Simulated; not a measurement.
# Br2, r2SCAN: a self-consistent calculation at fixed positions

Program: an electronic-structure code (development build), plane waves with its own PAW datasets. The system is an isolated atom, molecule or cluster in a periodic box.

## Input

Lengths are in Å, energies in eV and positions fractional. Keys for the starting density, mixing and convergence are left out.

```yaml
crystal:
  lattice:
    - [11.508762, 0.0, 0.0]
    - [0.0, 12.798969, 0.0]
    - [0.0, 0.0, 13.224744]
  atoms:
    - { symbol: Br, position: [0.41109, 0.281451, 0.667971] }
    - { symbol: Br, position: [0.337524, 0.157987, 0.813876] }
kpoints:
  mp_grid: { grid: [1, 1, 1], shift: [0.0, 0.0, 0.0] }
magnetization:
  spin_polarized: false
scf:
  occupations: { method: methfessel_paxton, width: 0.1411 }
  lower_state_search: "off"
hamiltonian:
  pseudopotentials: { kind: paw }
  xc: r2scan
basis:
  ecutwfc: 500
```

## Result

- Free energy: -5584.7843 eV per cell, -2792.3921 eV per atom (its zero depends on the PAW datasets)
- Energy extrapolated to zero smearing: -5584.7843 eV per cell
- Valence electrons: 14
- k-points at the start of the run: 1
- Spin: not polarised

Electrons near each atom are the smooth valence density's integral over a sphere (radii in Å: Br 1.40). The spheres may overlap, only waves up to 11 Å⁻¹ are summed, and the values aren't ionic charges.

| Atom | Electrons |
|---|---|
| Br 1 | 5.80 |
| Br 2 | 5.80 |

Long-wave Fourier components of the smooth valence density, as its integral over the cell times exp(-iG·r), in electrons:

| h k l | d, Å | Re | Im |
|---|---|---|---|
| 0 0 1 | 13.225 | -0.68 | 12.0 |
| 0 1 0 | 12.799 | 2.33 | -12.1 |
| 1 0 0 | 11.509 | -8.99 | -9.06 |
| 0 1 1 | 9.197 | 12.2 | 3.08 |
| 0 1 -1 | 9.197 | -8.45 | -1.13 |
| 1 0 1 | 8.682 | 9.10 | -8.05 |
| 1 0 -1 | 8.682 | -6.51 | 7.24 |
| 1 1 0 | 8.558 | -8.48 | 5.69 |
| 1 -1 0 | 8.558 | 6.92 | -10.1 |
| 1 1 1 | 7.185 | -5.93 | -10.0 |
| 1 1 -1 | 7.185 | 3.49 | 4.62 |
| 1 -1 1 | 7.185 | 7.71 | 5.94 |
| 1 -1 -1 | 7.185 | -9.67 | -5.83 |
| 0 0 2 | 6.612 | -7.09 | -0.81 |

This state isn't known to be the ground state.
